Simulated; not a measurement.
# SC, PBE: a self-consistent calculation at fixed positions

Program: an electronic-structure code (development build), plane waves with its own PAW datasets. The system is an isolated atom, molecule or cluster in a periodic box.

## Input

Lengths are in Å, energies in eV and positions fractional. Keys for the starting density, mixing and convergence are left out.

```yaml
crystal:
  lattice:
    - [11.895587, 0.0, 0.0]
    - [0.0, 12.077121, 0.0]
    - [0.0, 0.0, 12.589579]
  atoms:
    - { symbol: S, position: [0.54150805, 0.524318436, 0.455760242], spin: 0.0 }
    - { symbol: C, position: [0.45849195, 0.475681564, 0.544239758], spin: 2.0 }
kpoints:
  mp_grid: { grid: [1, 1, 1], shift: [0.0, 0.0, 0.0] }
magnetization:
  spin_polarized: true
scf:
  occupations: { method: gaussian, width: 0.1318 }
hamiltonian:
  pseudopotentials: { kind: paw }
  xc: pbe
basis:
  ecutwfc: 420
```

## Result

- Free energy: -1149.8048 eV per cell, -574.9024 eV per atom (its zero depends on the PAW datasets)
- Energy extrapolated to zero smearing: -1149.8048 eV per cell
- Valence electrons: 10
- k-points at the start of the run: 1
- Spin: collinear, with every site's spin moment under 0.01 μB

Electrons near each atom are the smooth valence density's integral over a sphere (radii in Å: S 1.32, C 1.06). The spheres may overlap, only waves up to 11 Å⁻¹ are summed, and the values aren't ionic charges.

| Atom | Electrons |
|---|---|
| S 1 | 5.54 |
| C 2 | 3.55 |

Long-wave Fourier components of the smooth valence density, as its integral over the cell times exp(-iG·r), in electrons:

| h k l | d, Å | Re | Im |
|---|---|---|---|
| 0 0 1 | 12.590 | -9.18 | -0.39 |
| 0 1 0 | 12.077 | -9.41 | 0.21 |
| 1 0 0 | 11.896 | -9.18 | 0.36 |
| 0 1 1 | 8.715 | 9.04 | 0.16 |
| 0 1 -1 | 8.715 | 8.26 | -0.56 |
| 1 0 1 | 8.646 | 9.10 | 0.02 |
| 1 0 -1 | 8.646 | 7.78 | -0.69 |
| 1 1 0 | 8.475 | 8.28 | -0.53 |
| 1 -1 0 | 8.475 | 9.01 | -0.14 |
| 1 1 1 | 7.030 | -8.59 | 0.16 |
| 1 1 -1 | 7.030 | -6.64 | 0.81 |
| 1 -1 1 | 7.030 | -8.54 | -0.20 |
| 1 -1 -1 | 7.030 | -8.02 | 0.45 |
| 0 0 2 | 6.295 | 7.09 | 0.61 |

This state isn't known to be the ground state.
